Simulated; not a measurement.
# C4O8, r2SCAN: a self-consistent calculation at fixed positions

Program: an electronic-structure code (development build), plane waves with its own PAW datasets. The cell is strained, with displaced atoms. It was generated, and needn't be a real material.

## Input

Lengths are in Å, energies in eV and positions fractional. Keys for the starting density, mixing and convergence are left out.

```yaml
crystal:
  lattice:
    - [5.65531548, 0.01011082, -0.01067903]
    - [0.01011082, 5.59776154, 0.00902772]
    - [-0.01067903, 0.00902772, 5.63306066]
  atoms:
    - { symbol: C, position: [0.99166894, 0.99886257, 0.02345465] }
    - { symbol: C, position: [0.49079982, 0.017405, 0.5152] }
    - { symbol: C, position: [0.48996835, 0.49546079, 0.02204972] }
    - { symbol: C, position: [0.00750911, 0.51268918, 0.51785565] }
    - { symbol: O, position: [0.11234955, 0.07787718, 0.09844151] }
    - { symbol: O, position: [0.35773635, 0.89201972, 0.58871222] }
    - { symbol: O, position: [0.61456415, 0.42737466, 0.86661822] }
    - { symbol: O, position: [0.90682154, 0.60691449, 0.38447395] }
    - { symbol: O, position: [0.90310497, 0.88767058, 0.89061631] }
    - { symbol: O, position: [0.59951081, 0.09959318, 0.4022484] }
    - { symbol: O, position: [0.40956999, 0.59969311, 0.10469767] }
    - { symbol: O, position: [0.10971908, 0.37785551, 0.60265577] }
kpoints:
  mp_grid: { grid: [3, 3, 3], shift: [0.5, 0.5, 0.5] }
magnetization:
  spin_polarized: false
scf:
  occupations: { method: fermi_dirac, width: 0.1478 }
  lower_state_search: "off"
hamiltonian:
  pseudopotentials: { kind: paw }
  xc: r2scan
basis:
  ecutwfc: 500
```

## Result

- Free energy: -5531.4590 eV per cell, -460.9549 eV per atom (its zero depends on the PAW datasets)
- Energy extrapolated to zero smearing: -5531.4590 eV per cell
- Valence electrons: 64
- k-points at the start of the run: 14
- Spin: not polarised

Electrons near each atom are the smooth valence density's integral over a sphere (radii in Å: C 1.06, O 0.95). The spheres may overlap, only waves up to 11 Å⁻¹ are summed, and the values aren't ionic charges.

| Atom | Electrons |
|---|---|
| C 1 | 7.89 |
| C 2 | 7.27 |
| C 3 | 7.63 |
| C 4 | 7.08 |
| O 5 | 6.61 |
| O 6 | 6.17 |
| O 7 | 6.03 |
| O 8 | 6.23 |
| O 9 | 6.22 |
| O 10 | 6.40 |
| O 11 | 6.69 |
| O 12 | 6.26 |

Long-wave Fourier components of the smooth valence density, as its integral over the cell times exp(-iG·r), in electrons:

| h k l | d, Å | Re | Im |
|---|---|---|---|
| 1 0 0 | 5.655 | 0.89 | -1.54 |
| 0 0 1 | 5.633 | -0.94 | 0.41 |
| 0 1 0 | 5.598 | 0.14 | 1.52 |
| 1 0 -1 | 3.999 | 0.56 | 1.07 |
| 1 1 0 | 3.986 | 1.51 | -0.85 |
| 1 0 1 | 3.983 | -0.11 | 1.80 |
| 0 1 1 | 3.977 | 0.34 | 0.72 |
| 1 -1 0 | 3.971 | 1.78 | -2.86 |
| 0 1 -1 | 3.964 | -1.35 | 2.58 |
| 1 1 -1 | 3.254 | 25.3 | -1.17 |
| 1 -1 -1 | 3.253 | 27.4 | -0.17 |
| 1 1 1 | 3.253 | 27.0 | -0.34 |
| 1 -1 1 | 3.238 | 28.1 | 0.91 |
| 2 0 0 | 2.828 | 15.1 | -0.27 |

This state isn't known to be the ground state.
